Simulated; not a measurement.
# Sr2IrO4, HSE06: a self-consistent calculation at fixed positions

Program: an electronic-structure code (development build), plane waves with its own PAW datasets. The cell is a known structure type with other elements put in, at an estimated volume. It was generated, and needn't be a real material.

## Input

Lengths are in Å, energies in eV and positions fractional. Keys for the starting density, mixing and convergence are left out.

```yaml
crystal:
  lattice:
    - [0.0, 3.82354, 0.0]
    - [3.82354, 0.0, 0.0]
    - [1.91177, 1.91177, -6.297467]
  atoms:
    - { symbol: Sr, position: [0.1468, 0.1468, 0.7064] }
    - { symbol: Sr, position: [0.8532, 0.8532, 0.2936] }
    - { symbol: Ir, position: [0.5, 0.5, 0.0] }
    - { symbol: O, position: [0.5, 0.0, 0.0] }
    - { symbol: O, position: [0.0, 0.5, 0.0] }
    - { symbol: O, position: [0.3389, 0.3389, 0.3222] }
    - { symbol: O, position: [0.6611, 0.6611, 0.6778] }
kpoints:
  mp_grid: { grid: [3, 3, 2], shift: [0, 0, 0] }
magnetization:
  spin_polarized: false
scf:
  occupations: { method: cold, width: 0.0154 }
hamiltonian:
  pseudopotentials: { kind: paw }
  xc: hse06
basis:
  ecutwfc: 420
```

## Result

The hybrid ran on the mesh above. Its free energy and density were then corrected to a 5×5×3 mesh, by adding the change that a PBE run showed between the two meshes.

- Free energy: -21302.8555 eV per cell, -3043.2651 eV per atom (its zero depends on the PAW datasets)
- Valence electrons: 61
- k-points at the start of the run: 8
- Spin: not polarised

Electrons near each atom are the smooth valence density's integral over a sphere (radii in Å: Sr 1.40, Ir 1.40, O 0.95). The spheres may overlap, only waves up to 11 Å⁻¹ are summed, and the values aren't ionic charges.

| Atom | Electrons |
|---|---|
| Sr 1 | 8.10 |
| Sr 2 | 8.10 |
| Ir 3 | 16.94 |
| O 4 | 5.90 |
| O 5 | 5.90 |
| O 6 | 5.71 |
| O 7 | 5.71 |

Long-wave Fourier components of the smooth valence density, as its integral over the cell times exp(-iG·r), in electrons:

| h k l | d, Å | Re | Im |
|---|---|---|---|
| 0 0 1 | 6.298 | 16.7 | 0.00 |
| 0 1 0 | 3.659 | -9.93 | 0.00 |
| 0 1 1 | 3.659 | -9.93 | 0.00 |
| 1 0 0 | 3.659 | -9.93 | 0.00 |
| 1 0 1 | 3.659 | -9.93 | 0.00 |
| 0 0 2 | 3.149 | 5.13 | 0.00 |
| 0 1 2 | 2.827 | -8.47 | 0.00 |
| 0 1 -1 | 2.827 | -8.48 | 0.00 |
| 1 0 2 | 2.827 | -8.47 | 0.00 |
| 1 0 -1 | 2.827 | -8.48 | 0.00 |
| 1 1 1 | 2.704 | 17.0 | 0.00 |
| 1 -1 0 | 2.704 | 17.0 | 0.00 |
| 1 1 0 | 2.484 | -5.31 | 0.00 |
| 1 1 2 | 2.484 | -5.31 | 0.00 |

This state isn't known to be the ground state.
